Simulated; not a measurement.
# Fe4P4, r2SCAN: a self-consistent calculation at fixed positions

Program: an electronic-structure code (development build), plane waves with its own PAW datasets. The cell is strained, with displaced atoms. It was generated, and needn't be a real material.

## Input

Lengths are in Å, energies in eV and positions fractional. Keys for the starting density, mixing and convergence are left out.

```yaml
crystal:
  lattice:
    - [5.043591, 0.007021, 0.037534]
    - [0.007831, 5.737138, 0.048257]
    - [0.022399, 0.02582, 3.057403]
  atoms:
    - { symbol: Fe, position: [0.995084, 0.204953, 0.254693] }
    - { symbol: Fe, position: [0.007674, 0.822895, 0.823286] }
    - { symbol: Fe, position: [0.512923, 0.726977, 0.688926] }
    - { symbol: Fe, position: [0.516987, 0.299567, 0.254012] }
    - { symbol: P, position: [0.215822, 0.57832, 0.331283] }
    - { symbol: P, position: [0.808723, 0.441764, 0.747686] }
    - { symbol: P, position: [0.315494, 0.091503, 0.858264] }
    - { symbol: P, position: [0.678284, 0.959714, 0.365883] }
kpoints:
  mp_grid: { grid: [4, 3, 6], shift: [0.5, 0.5, 0.0] }
magnetization:
  spin_polarized: false
scf:
  occupations: { method: fermi_dirac }
  lower_state_search: "off"
hamiltonian:
  pseudopotentials: { kind: paw }
  xc: r2scan
basis:
  ecutwfc: 500
```

## Result

- Free energy: -20980.6228 eV per cell, -2622.5778 eV per atom (its zero depends on the PAW datasets)
- Energy extrapolated to zero smearing: -20980.5374 eV per cell
- Valence electrons: 84
- k-points at the start of the run: 36
- Spin: not polarised

Electrons near each atom are the smooth valence density's integral over a sphere (radii in Å: Fe 1.40, P 1.39). The spheres may overlap, only waves up to 11 Å⁻¹ are summed, and the values aren't ionic charges.

| Atom | Electrons |
|---|---|
| Fe 1 | 16.81 |
| Fe 2 | 16.47 |
| Fe 3 | 17.09 |
| Fe 4 | 17.09 |
| P 5 | 5.27 |
| P 6 | 5.27 |
| P 7 | 5.65 |
| P 8 | 6.20 |

Long-wave Fourier components of the smooth valence density, as its integral over the cell times exp(-iG·r), in electrons:

| h k l | d, Å | Re | Im |
|---|---|---|---|
| 0 1 0 | 5.737 | 3.91 | -1.04 |
| 1 0 0 | 5.043 | -0.82 | 2.21 |
| 1 1 0 | 3.792 | 13.1 | -1.65 |
| 1 -1 0 | 3.783 | 10.3 | 0.64 |
| 0 0 1 | 3.057 | -0.86 | -1.82 |
| 0 2 0 | 2.868 | -32.2 | 5.29 |
| 0 1 1 | 2.717 | -34.3 | 2.48 |
| 0 1 -1 | 2.679 | 40.3 | -3.07 |
| 1 0 1 | 2.631 | 9.28 | -1.65 |
| 1 0 -1 | 2.597 | 7.93 | -1.38 |
| 2 0 0 | 2.522 | 37.4 | -3.99 |
| 1 2 0 | 2.496 | 0.42 | -1.26 |
| 1 -2 0 | 2.490 | 5.73 | -0.86 |
| 1 1 1 | 2.406 | 5.21 | 3.87 |

This state isn't known to be the ground state.
